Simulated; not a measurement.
# Zr2F13Cs4, r2SCAN: a self-consistent calculation at fixed positions

Program: an electronic-structure code (development build), plane waves with its own PAW datasets. The cell is a crystal's, with a point defect. It was generated, and needn't be a real material.

## Input

Lengths are in Å, energies in eV and positions fractional. Keys for the starting density, mixing and convergence are left out.

```yaml
crystal:
  lattice:
    - [3.256752, 5.657761, 0.013817]
    - [-3.24821, 5.665299, 5.109273]
    - [3.261133, -5.647821, 5.098174]
  atoms:
    - { symbol: Zr, position: [0.004534, 0.004748, 0.003787] }
    - { symbol: Zr, position: [0.989923, 0.491648, 0.50275] }
    - { symbol: F, position: [0.11849, 0.945951, 0.254554] }
    - { symbol: F, position: [0.163215, 0.427858, 0.75552] }
    - { symbol: F, position: [0.162171, 0.177661, 0.011335] }
    - { symbol: F, position: [0.150119, 0.685483, 0.489616] }
    - { symbol: F, position: [0.664551, 0.204922, 0.040503] }
    - { symbol: F, position: [0.723955, 0.662649, 0.530819] }
    - { symbol: F, position: [0.840256, 0.564275, 0.238643] }
    - { symbol: F, position: [0.837682, 0.064205, 0.738242] }
    - { symbol: F, position: [0.30115, 0.306042, 0.480103] }
    - { symbol: F, position: [0.320775, 0.823522, 0.971117] }
    - { symbol: F, position: [0.847142, 0.308527, 0.484001] }
    - { symbol: F, position: [0.848292, 0.81966, 0.983765] }
    - { symbol: Cs, position: [0.339274, 0.520436, 0.202684] }
    - { symbol: Cs, position: [0.310942, 0.01426, 0.692041] }
    - { symbol: Cs, position: [0.675955, 0.990756, 0.330973] }
    - { symbol: Cs, position: [0.692563, 0.491052, 0.821356] }
    - { symbol: F, position: [0.909607, 0.862877, 0.715708] }
kpoints:
  mp_grid: { grid: [3, 3, 3], shift: [0.5, 0.0, 0.5] }
magnetization:
  spin_polarized: false
scf:
  occupations: { method: cold, width: 0.043 }
  lower_state_search: "off"
hamiltonian:
  pseudopotentials: { kind: paw }
  xc: r2scan
basis:
  ecutwfc: 500
```

## Result

- Free energy: -41684.6451 eV per cell, -2193.9287 eV per atom (its zero depends on the PAW datasets)
- Energy extrapolated to zero smearing: -41684.6405 eV per cell
- Valence electrons: 151
- k-points at the start of the run: 14
- Spin: not polarised

Electrons near each atom are the smooth valence density's integral over a sphere (radii in Å: Zr 1.40, F 0.96, Cs 1.40). The spheres may overlap, only waves up to 11 Å⁻¹ are summed, and the values aren't ionic charges.

| Atom | Electrons |
|---|---|
| Zr 1 | 10.04 |
| Zr 2 | 10.52 |
| F 3 | 6.74 |
| F 4 | 6.74 |
| F 5 | 6.73 |
| F 6 | 6.71 |
| F 7 | 6.69 |
| F 8 | 6.84 |
| F 9 | 6.72 |
| F 10 | 6.76 |
| F 11 | 6.74 |
| F 12 | 6.72 |
| F 13 | 6.75 |
| F 14 | 6.73 |
| Cs 15 | 6.68 |
| Cs 16 | 6.68 |
| Cs 17 | 6.68 |
| Cs 18 | 6.68 |
| F 19 | 6.70 |

Long-wave Fourier components of the smooth valence density, as its integral over the cell times exp(-iG·r), in electrons:

| h k l | d, Å | Re | Im |
|---|---|---|---|
| 0 0 1 | 7.572 | -2.40 | 5.49 |
| 0 1 0 | 7.568 | 4.36 | 2.86 |
| 1 1 -1 | 5.657 | 24.0 | -0.11 |
| 1 0 0 | 5.644 | 33.9 | 4.89 |
| 0 1 -1 | 5.643 | 25.6 | -4.63 |
| 1 1 0 | 5.510 | 0.53 | 4.85 |
| 1 0 -1 | 5.489 | -1.91 | -7.08 |
| 0 1 1 | 5.104 | 28.3 | 4.32 |
| 1 2 -1 | 3.946 | 5.40 | -2.68 |
| 1 1 -2 | 3.939 | -4.77 | -6.70 |
| 1 0 1 | 3.938 | -6.30 | 2.60 |
| 1 -1 0 | 3.930 | 7.96 | -5.93 |
| 1 2 0 | 3.796 | 22.5 | 6.70 |
| 1 1 1 | 3.793 | 18.2 | -5.33 |

This state isn't known to be the ground state.
